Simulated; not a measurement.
# Br2O2Ho2, r2SCAN with spin-orbit coupling: a self-consistent calculation at fixed positions

Program: an electronic-structure code (development build), plane waves with its own PAW datasets. The cell is a known structure type with other elements put in, at an estimated volume. It was generated, and needn't be a real material.

## Input

Lengths are in Å, energies in eV and positions fractional. Keys for the starting density, mixing and convergence are left out.

```yaml
crystal:
  lattice:
    - [3.643784, 0.0, 0.0]
    - [0.0, 4.058193, 0.0]
    - [0.0, 0.0, 8.928578]
  atoms:
    - { symbol: Br, position: [0.25, 0.25, 0.16758] }
    - { symbol: Br, position: [0.75, 0.75, 0.83242] }
    - { symbol: O, position: [0.75, 0.75, 0.4679] }
    - { symbol: O, position: [0.25, 0.25, 0.5321] }
    - { symbol: Ho, position: [0.75, 0.25, 0.39341], spin: 4, spin_axis: [0.0, 0.0, 1.0] }
    - { symbol: Ho, position: [0.25, 0.75, 0.60659], spin: -4, spin_axis: [0.0, 0.0, 1.0] }
kpoints:
  mp_grid: { grid: [5, 5, 2], shift: [0.5, 0.0, 0.0] }
magnetization:
  noncollinear: true
  spin_orbit: true
scf:
  occupations: { method: fermi_dirac }
hamiltonian:
  pseudopotentials: { kind: paw_fr }
  xc: r2scan
basis:
  ecutwfc: 500
```

## Result

- Free energy: -29350.5870 eV per cell, -4891.7645 eV per atom (its zero depends on the PAW datasets)
- Energy extrapolated to zero smearing: -29350.5870 eV per cell
- Valence electrons: 68
- k-points at the start of the run: 18
- Spin: spinor wavefunctions
- Total spin moment of the cell: about (0.0, 0.0, 0.0) μB

Electrons near each atom are the smooth valence density's integral over a sphere (radii in Å: Br 1.40, O 0.95, Ho 1.40). The spheres may overlap, only waves up to 11 Å⁻¹ are summed, and the values aren't ionic charges. The spin moments are the program's own, under a smooth weight round each atom that overlaps its neighbours', so an atom can show some of a neighbour's spin and they needn't add up to the total.

| Atom | Electrons | Spin moment (x, y, z), μB |
|---|---|---|
| Br 1 | 6.19 | 0.00, 0.00, 0.01 |
| Br 2 | 6.19 | 0.00, 0.00, -0.01 |
| O 3 | 5.86 | 0.00, 0.00, 0.04 |
| O 4 | 5.86 | 0.00, 0.00, -0.04 |
| Ho 5 | 19.16 | 0.00, 0.00, 3.79 |
| Ho 6 | 19.16 | 0.00, 0.00, -3.79 |

Long-wave Fourier components of the smooth valence density, as its integral over the cell times exp(-iG·r), in electrons:

| h k l | d, Å | Re | Im |
|---|---|---|---|
| 0 0 1 | 8.929 | -35.8 | 0.00 |
| 0 0 2 | 4.464 | 12.6 | 0.00 |
| 0 1 1 | 3.695 | -23.8 | 0.00 |
| 0 1 -1 | 3.695 | 23.8 | 0.00 |
| 1 0 1 | 3.374 | 13.7 | 0.00 |
| 1 0 -1 | 3.374 | -13.7 | 0.00 |
| 0 1 2 | 3.003 | 17.8 | 0.00 |
| 0 1 -2 | 3.003 | -17.8 | 0.00 |
| 0 0 3 | 2.976 | -1.89 | 0.00 |
| 1 0 2 | 2.823 | -32.9 | 0.00 |
| 1 0 -2 | 2.823 | 32.9 | 0.00 |
| 1 1 0 | 2.711 | 11.8 | 0.00 |
| 1 -1 0 | 2.711 | -11.8 | 0.00 |
| 1 1 1 | 2.594 | -12.8 | 0.00 |

This state isn't known to be the ground state. An open f shell has many self-consistent states, and a run often ends in a higher one.
